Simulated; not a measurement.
# Pt4In4Se4, LDA: a self-consistent calculation at fixed positions

Program: an electronic-structure code (development build), plane waves with its own PAW datasets. The cell is a known structure type with other elements put in, at an estimated volume. It was generated, and needn't be a real material.

## Input

Lengths are in Å, energies in eV and positions fractional. Keys for the starting density, mixing and convergence are left out.

```yaml
crystal:
  lattice:
    - [6.120706, 0.0, 0.0]
    - [0.0, 6.120706, 0.0]
    - [0.0, 0.0, 6.120706]
  atoms:
    - { symbol: Pt, position: [0.0001, 0.0001, 0.0001] }
    - { symbol: Pt, position: [0.4999, 0.9999, 0.5001] }
    - { symbol: Pt, position: [0.5001, 0.4999, 0.9999] }
    - { symbol: Pt, position: [0.9999, 0.5001, 0.4999] }
    - { symbol: In, position: [0.6208, 0.6208, 0.6208] }
    - { symbol: In, position: [0.8792, 0.3792, 0.1208] }
    - { symbol: In, position: [0.1208, 0.8792, 0.3792] }
    - { symbol: In, position: [0.3792, 0.1208, 0.8792] }
    - { symbol: Se, position: [0.3789, 0.3789, 0.3789] }
    - { symbol: Se, position: [0.1211, 0.6211, 0.8789] }
    - { symbol: Se, position: [0.8789, 0.1211, 0.6211] }
    - { symbol: Se, position: [0.6211, 0.8789, 0.1211] }
kpoints:
  mp_grid: { grid: [3, 3, 3], shift: [0.0, 0.0, 0.0] }
magnetization:
  spin_polarized: false
scf:
  occupations: { method: tetrahedron }
  lower_state_search: "off"
hamiltonian:
  pseudopotentials: { kind: paw }
  xc: lda
basis:
  ecutwfc: 420
```

## Result

- Free energy: -92345.3108 eV per cell, -7695.4426 eV per atom (its zero depends on the PAW datasets)
- Valence electrons: 188
- k-points at the start of the run: 4
- Spin: not polarised

Electrons near each atom are the smooth valence density's integral over a sphere (radii in Å: Pt 1.40, In 1.40, Se 1.40). The spheres may overlap, only waves up to 11 Å⁻¹ are summed, and the values aren't ionic charges.

| Atom | Electrons |
|---|---|
| Pt 1 | 17.28 |
| Pt 2 | 17.28 |
| Pt 3 | 17.28 |
| Pt 4 | 17.28 |
| In 5 | 11.78 |
| In 6 | 11.78 |
| In 7 | 11.78 |
| In 8 | 11.78 |
| Se 9 | 15.16 |
| Se 10 | 15.16 |
| Se 11 | 15.16 |
| Se 12 | 15.16 |

Long-wave Fourier components of the smooth valence density, as its integral over the cell times exp(-iG·r), in electrons:

| h k l | d, Å | Re | Im |
|---|---|---|---|
| 0 1 1 | 4.328 | 0.00 | 6.45 |
| 0 1 -1 | 4.328 | 0.00 | 6.45 |
| 1 0 1 | 4.328 | 0.00 | 6.45 |
| 1 0 -1 | 4.328 | 0.00 | -6.45 |
| 1 1 0 | 4.328 | 0.00 | 6.45 |
| 1 -1 0 | 4.328 | 0.00 | 6.45 |
| 1 1 1 | 3.534 | 18.4 | 4.47 |
| 1 1 -1 | 3.534 | 18.4 | -4.47 |
| 1 -1 1 | 3.534 | 18.4 | -4.47 |
| 1 -1 -1 | 3.534 | 18.4 | 4.47 |
| 0 0 2 | 3.060 | 48.1 | 0.00 |
| 0 2 0 | 3.060 | 48.1 | 0.00 |
| 2 0 0 | 3.060 | 48.1 | 0.00 |
| 0 1 2 | 2.737 | 0.00 | -9.63 |

This state isn't known to be the ground state.
